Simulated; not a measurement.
# Rh4Si4, a composed functional: a self-consistent calculation at fixed positions

Program: an electronic-structure code (development build), plane waves with its own PAW datasets. The cell is a known structure type with other elements put in, then strained and with its atoms displaced. It was generated, and needn't be a real material.

## Input

Lengths are in Å, energies in eV and positions fractional. Keys for the starting density, mixing and convergence are left out.

```yaml
crystal:
  lattice:
    - [5.521794, -0.001892, 0.011177]
    - [-0.001097, 3.195953, -0.001962]
    - [0.012626, -0.003823, 6.21447]
  atoms:
    - { symbol: Rh, position: [0.51444, 0.730001, 0.198136] }
    - { symbol: Rh, position: [0.024473, 0.744225, 0.287859] }
    - { symbol: Rh, position: [0.493459, 0.307676, 0.778806] }
    - { symbol: Rh, position: [0.060597, 0.216183, 0.703128] }
    - { symbol: Si, position: [0.322574, 0.241445, 0.418248] }
    - { symbol: Si, position: [0.803252, 0.240912, 0.082795] }
    - { symbol: Si, position: [0.643161, 0.708848, 0.561748] }
    - { symbol: Si, position: [0.193334, 0.780418, 0.951925] }
kpoints:
  mp_grid: { grid: [3, 6, 3], shift: [0.0, 0.5, 0.5] }
magnetization:
  spin_polarized: false
scf:
  occupations: { method: methfessel_paxton, width: 0.0108 }
  lower_state_search: "off"
hamiltonian:
  pseudopotentials: { kind: paw }
  xc: { exchange: b88, correlation: pbe }
basis:
  ecutwfc: 420
```

## Result

- Free energy: -28237.9683 eV per cell, -3529.7460 eV per atom (its zero depends on the PAW datasets)
- Energy extrapolated to zero smearing: -28237.9683 eV per cell
- Valence electrons: 84
- k-points at the start of the run: 27
- Spin: not polarised

Electrons near each atom are the smooth valence density's integral over a sphere (radii in Å: Rh 1.40, Si 1.40). The spheres may overlap, only waves up to 11 Å⁻¹ are summed, and the values aren't ionic charges.

| Atom | Electrons |
|---|---|
| Rh 1 | 16.93 |
| Rh 2 | 16.75 |
| Rh 3 | 16.92 |
| Rh 4 | 16.65 |
| Si 5 | 4.24 |
| Si 6 | 3.84 |
| Si 7 | 4.20 |
| Si 8 | 4.16 |

Long-wave Fourier components of the smooth valence density, as its integral over the cell times exp(-iG·r), in electrons:

| h k l | d, Å | Re | Im |
|---|---|---|---|
| 0 0 1 | 6.214 | -0.33 | -0.56 |
| 1 0 0 | 5.522 | -2.20 | -7.31 |
| 1 0 1 | 4.136 | -5.50 | 0.52 |
| 1 0 -1 | 4.119 | -14.3 | 3.80 |
| 0 1 0 | 3.196 | -3.43 | 0.84 |
| 0 0 2 | 3.107 | -35.2 | -4.07 |
| 0 1 -1 | 2.844 | -38.2 | 2.19 |
| 0 1 1 | 2.841 | 35.8 | 2.12 |
| 1 -1 0 | 2.767 | 9.85 | -1.17 |
| 1 1 0 | 2.765 | 3.42 | -0.88 |
| 2 0 0 | 2.761 | 34.5 | -11.2 |
| 1 0 2 | 2.713 | 1.85 | 5.71 |
| 1 0 -2 | 2.703 | -0.67 | 1.99 |
| 1 -1 1 | 2.531 | -0.88 | 9.52 |

This state isn't known to be the ground state.
